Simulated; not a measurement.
# Al3B2Tb2, a composed functional +U: a self-consistent calculation at fixed positions

Program: an electronic-structure code (development build), plane waves with its own PAW datasets. The cell is a known structure type with other elements put in, at an estimated volume. It was generated, and needn't be a real material.

## Input

Lengths are in Å, energies in eV and positions fractional. Keys for the starting density, mixing and convergence are left out.

```yaml
crystal:
  lattice:
    - [0.0, 3.8263, 0.0]
    - [4.822841, -1.91315, 0.0]
    - [1.205564, 0.0, -6.139154]
  atoms:
    - { symbol: Al, position: [0.0, 0.0, 0.0] }
    - { symbol: Al, position: [0.306, 0.612, 0.8662] }
    - { symbol: Al, position: [0.694, 0.388, 0.1338] }
    - { symbol: B, position: [0.0931, 0.1862, 0.3596] }
    - { symbol: B, position: [0.9069, 0.8138, 0.6404] }
    - { symbol: Tb, position: [0.61976, 0.23952, 0.67775] }
    - { symbol: Tb, position: [0.38024, 0.76048, 0.32225] }
kpoints:
  mp_grid: { grid: [5, 4, 3], shift: [0.5, 0.5, 0.0] }
magnetization:
  spin_polarized: false
scf:
  occupations: { method: fermi_dirac }
hamiltonian:
  pseudopotentials: { kind: paw }
  xc: { exchange: r2scan, correlation: pbe }
  hubbard:
    projectors: all-electron-ortho-atomic
    sites: [{ species: Tb, l: f, u: 5.67, j: 0.88 }]
basis:
  ecutwfc: 500
```

## Result

- Free energy: -21837.7579 eV per cell, -3119.6797 eV per atom (its zero depends on the PAW datasets)
- Energy extrapolated to zero smearing: -21837.7075 eV per cell
- Valence electrons: 53
- k-points at the start of the run: 30
- Spin: not polarised

Electrons near each atom are the smooth valence density's integral over a sphere (radii in Å: Al 1.40, B 1.15, Tb 1.40). The spheres may overlap, only waves up to 11 Å⁻¹ are summed, and the values aren't ionic charges.

| Atom | Electrons |
|---|---|
| Al 1 | 2.23 |
| Al 2 | 2.25 |
| Al 3 | 2.25 |
| B 4 | 2.54 |
| B 5 | 2.54 |
| Tb 6 | 16.85 |
| Tb 7 | 16.85 |

Eigenvalues of the Hubbard occupation matrices (for one spin):

- Tb 6 4f: 0.00 0.01 0.01 1.00 1.00 1.00 1.00
- Tb 7 4f: 0.00 0.01 0.01 1.00 1.00 1.00 1.00

Long-wave Fourier components of the smooth valence density, as its integral over the cell times exp(-iG·r), in electrons:

| h k l | d, Å | Re | Im |
|---|---|---|---|
| 0 0 1 | 6.139 | -12.8 | 0.00 |
| 0 1 0 | 4.732 | 2.91 | 0.00 |
| 0 1 1 | 4.155 | 19.5 | 0.00 |
| 1 0 0 | 3.547 | -15.7 | 0.00 |
| 1 -1 0 | 3.547 | -15.7 | 0.00 |
| 0 1 -1 | 3.441 | -21.2 | 0.00 |
| 1 0 1 | 3.172 | -8.75 | 0.00 |
| 1 -1 -1 | 3.172 | -8.75 | 0.00 |
| 0 0 2 | 3.070 | -14.6 | 0.00 |
| 1 0 -1 | 2.980 | 20.6 | 0.00 |
| 1 -1 1 | 2.980 | 20.6 | 0.00 |
| 0 1 2 | 2.837 | -16.0 | 0.00 |
| 1 1 0 | 2.434 | 11.8 | 0.00 |
| 1 -2 0 | 2.434 | 11.8 | 0.00 |

This state isn't known to be the ground state.
